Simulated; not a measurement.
# TbAl2Ge2, PBE: a self-consistent calculation at fixed positions

Program: an electronic-structure code (development build), plane waves with its own PAW datasets. The cell is strained, with displaced atoms. It was generated, and needn't be a real material.

## Input

Lengths are in Å, energies in eV and positions fractional. Keys for the starting density, mixing and convergence are left out.

```yaml
crystal:
  lattice:
    - [4.112765, 0.005113, -0.001155]
    - [-2.051955, 3.676636, -0.001999]
    - [-0.001816, -0.004677, 6.633492]
  atoms:
    - { symbol: Tb, position: [0.937938, 0.950028, 0.008889] }
    - { symbol: Al, position: [0.338832, 0.659242, 0.62415] }
    - { symbol: Al, position: [0.718329, 0.358099, 0.376804] }
    - { symbol: Ge, position: [0.337304, 0.700722, 0.259617] }
    - { symbol: Ge, position: [0.655783, 0.300212, 0.759202] }
kpoints:
  mp_grid: { grid: [5, 5, 3], shift: [0.0, 0.0, 0.5] }
magnetization:
  spin_polarized: false
scf:
  occupations: { method: fermi_dirac }
  lower_state_search: "off"
hamiltonian:
  pseudopotentials: { kind: paw }
  xc: pbe
basis:
  ecutwfc: 420
```

## Result

- Free energy: -19605.4219 eV per cell, -3921.0844 eV per atom (its zero depends on the PAW datasets)
- Energy extrapolated to zero smearing: -19604.9954 eV per cell
- Valence electrons: 53
- k-points at the start of the run: 38
- Spin: not polarised

Electrons near each atom are the smooth valence density's integral over a sphere (radii in Å: Tb 1.40, Al 1.40, Ge 1.40). The spheres may overlap, only waves up to 11 Å⁻¹ are summed, and the values aren't ionic charges.

| Atom | Electrons |
|---|---|
| Tb 1 | 16.95 |
| Al 2 | 2.24 |
| Al 3 | 2.24 |
| Ge 4 | 13.35 |
| Ge 5 | 13.24 |

Long-wave Fourier components of the smooth valence density, as the integral over the cell of the density times exp(-iG·r), in electrons:

| h k l | d, Å | Re | Im |
|---|---|---|---|
| 0 0 1 | 6.633 | 13.7 | -0.93 |
| 0 1 0 | 3.679 | 4.91 | 4.24 |
| 1 0 0 | 3.594 | -0.03 | 4.90 |
| 1 -1 0 | 3.586 | -1.44 | 0.80 |
| 0 0 2 | 3.317 | -7.94 | 1.02 |
| 0 1 -1 | 3.219 | -6.56 | 3.29 |
| 0 1 1 | 3.216 | 30.9 | 1.96 |
| 1 0 -1 | 3.161 | 27.3 | 6.70 |
| 1 0 1 | 3.158 | -4.35 | 4.43 |
| 1 -1 1 | 3.155 | 27.3 | -0.25 |
| 1 -1 -1 | 3.155 | -2.24 | 0.16 |
| 0 1 -2 | 2.465 | 14.1 | 4.69 |
| 0 1 2 | 2.462 | 14.9 | 1.28 |
| 1 0 -2 | 2.439 | 17.7 | 5.84 |

This state isn't known to be the ground state. Spin polarisation was switched off, and a magnetic state may lie much lower.
